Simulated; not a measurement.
# H2Sn2Ga2Ca2, r2SCAN: a self-consistent calculation at fixed positions

Program: an electronic-structure code (development build), plane waves with its own PAW datasets. The cell is strained, with displaced atoms. It was generated, and needn't be a real material.

## Input

Lengths are in Å, energies in eV and positions fractional. Keys for the starting density, mixing and convergence are left out.

```yaml
crystal:
  lattice:
    - [2.221042, 3.888593, -5.016421]
    - [-2.245875, 3.8888, -0.010802]
    - [2.257487, 3.881373, 5.026987]
  atoms:
    - { symbol: H, position: [0.349457, 0.667675, 0.318053] }
    - { symbol: H, position: [0.840091, 0.677466, 0.809518] }
    - { symbol: Sn, position: [0.439946, 0.329595, 0.893342] }
    - { symbol: Sn, position: [0.942071, 0.342406, 0.380302] }
    - { symbol: Ga, position: [0.025909, 0.69075, 0.626288] }
    - { symbol: Ga, position: [0.520014, 0.689787, 0.133106] }
    - { symbol: Ca, position: [0.003202, 0.991457, 0.015573] }
    - { symbol: Ca, position: [0.495453, 0.995979, 0.495738] }
kpoints:
  mp_grid: { grid: [3, 5, 3], shift: [0.0, 0.5, 0.0] }
magnetization:
  spin_polarized: false
scf:
  occupations: { method: gaussian, width: 0.2737 }
  lower_state_search: "off"
hamiltonian:
  pseudopotentials: { kind: paw }
  xc: r2scan
basis:
  ecutwfc: 500
```

## Result

- Free energy: -23336.4782 eV per cell, -2917.0598 eV per atom (its zero depends on the PAW datasets)
- Energy extrapolated to zero smearing: -23336.4769 eV per cell
- Valence electrons: 76
- k-points at the start of the run: 23
- Spin: not polarised

Electrons near each atom are the smooth valence density's integral over a sphere (radii in Å: H 0.66, Sn 1.40, Ga 1.40, Ca 1.40). The spheres may overlap, only waves up to 11 Å⁻¹ are summed, and the values aren't ionic charges.

| Atom | Electrons |
|---|---|
| H 1 | 0.64 |
| H 2 | 0.62 |
| Sn 3 | 12.34 |
| Sn 4 | 12.35 |
| Ga 5 | 12.04 |
| Ga 6 | 12.11 |
| Ca 7 | 8.30 |
| Ca 8 | 8.29 |

Long-wave Fourier components of the smooth valence density, as its integral over the cell times exp(-iG·r), in electrons:

| h k l | d, Å | Re | Im |
|---|---|---|---|
| 0 0 1 | 6.159 | 0.21 | -2.11 |
| 1 0 0 | 6.126 | -0.04 | -0.95 |
| 1 0 -1 | 5.022 | -21.7 | -6.08 |
| 1 1 0 | 4.107 | -0.51 | 0.13 |
| 0 1 1 | 4.092 | 0.33 | -0.83 |
| 0 1 0 | 3.888 | -5.32 | 4.06 |
| 1 1 1 | 3.887 | -9.19 | -1.41 |
| 1 0 1 | 3.882 | -8.87 | 0.21 |
| 1 1 -1 | 3.084 | 39.7 | 3.57 |
| 1 0 -2 | 3.080 | -0.27 | 0.31 |
| 0 0 2 | 3.079 | 11.5 | -1.67 |
| 2 1 0 | 3.076 | 12.0 | 1.42 |
| 0 1 2 | 3.072 | 41.1 | -6.51 |
| 2 0 -1 | 3.068 | -0.62 | 2.04 |

This state isn't known to be the ground state.
